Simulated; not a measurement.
# Sm2O2, r2SCAN: a self-consistent calculation at fixed positions

Program: an electronic-structure code (development build), plane waves with its own PAW datasets. The cell is a known structure type with other elements put in, at an estimated volume. It was generated, and needn't be a real material.

## Input

Lengths are in Å, energies in eV and positions fractional. Keys for the starting density, mixing and convergence are left out.

```yaml
crystal:
  lattice:
    - [5.15148381, 2.57574191, 2.57574191]
    - [2.57574191, 5.15148381, 2.57574191]
    - [2.57574191, 2.57574191, 5.15148381]
  atoms:
    - { symbol: Sm, position: [0.0, 0.0, 0.0], spin: 6.0 }
    - { symbol: Sm, position: [0.5, 0.5, 0.5], spin: 6.0 }
    - { symbol: O, position: [0.25, 0.25, 0.25] }
    - { symbol: O, position: [0.75, 0.75, 0.75] }
kpoints:
  mp_grid: { grid: [6, 6, 6], shift: [0.0, 0.0, 0.0] }
magnetization:
  spin_polarized: true
scf:
  occupations: { method: fermi_dirac }
hamiltonian:
  pseudopotentials: { kind: paw }
  xc: r2scan
basis:
  ecutwfc: 500
```

## Result

- Free energy: -17660.6250 eV per cell, -4415.1562 eV per atom (its zero depends on the PAW datasets)
- Energy extrapolated to zero smearing: -17660.5563 eV per cell
- Valence electrons: 44
- k-points at the start of the run: 112 (the crystal's symmetry wasn't imposed)
- Spin: collinear
- Total spin moment of the cell: about 11.8 μB

Electrons near each atom are the smooth valence density's integral over a sphere (radii in Å: Sm 1.40, O 0.95). The spheres may overlap, only waves up to 11 Å⁻¹ are summed, and the values aren't ionic charges. The spin moments are the program's own, from other spheres that don't overlap.

| Atom | Electrons | Spin moment, μB |
|---|---|---|
| Sm 1 | 13.80 | 5.59 |
| Sm 2 | 13.80 | 5.59 |
| O 3 | 5.65 | -0.07 |
| O 4 | 5.65 | -0.07 |

Long-wave Fourier components of the smooth valence density, as its integral over the cell times exp(-iG·r), in electrons:

| h k l | d, Å | Re | Im |
|---|---|---|---|
| 2 2 2 | 2.974 | 8.40 | 0.00 |
| 1 0 1 | 2.974 | 8.39 | 0.00 |
| 0 1 1 | 2.974 | 8.39 | 0.00 |
| 1 1 0 | 2.974 | 8.39 | 0.00 |
| 1 1 2 | 2.576 | 23.2 | 0.00 |
| 2 1 1 | 2.576 | 23.2 | 0.00 |
| 1 2 1 | 2.576 | 23.2 | 0.00 |
| 2 2 3 | 1.983 | 0.02 | 0.00 |
| 2 3 2 | 1.983 | -0.02 | 0.00 |
| 3 2 3 | 1.821 | 13.8 | 0.00 |
| 2 3 3 | 1.821 | 13.8 | 0.00 |
| 3 3 2 | 1.821 | 13.8 | 0.00 |
| 1 0 -1 | 1.821 | 13.8 | 0.00 |
| 0 1 -1 | 1.821 | 13.8 | 0.00 |

This state isn't known to be the ground state. An open f shell has many self-consistent states, and a run often ends in a higher one.
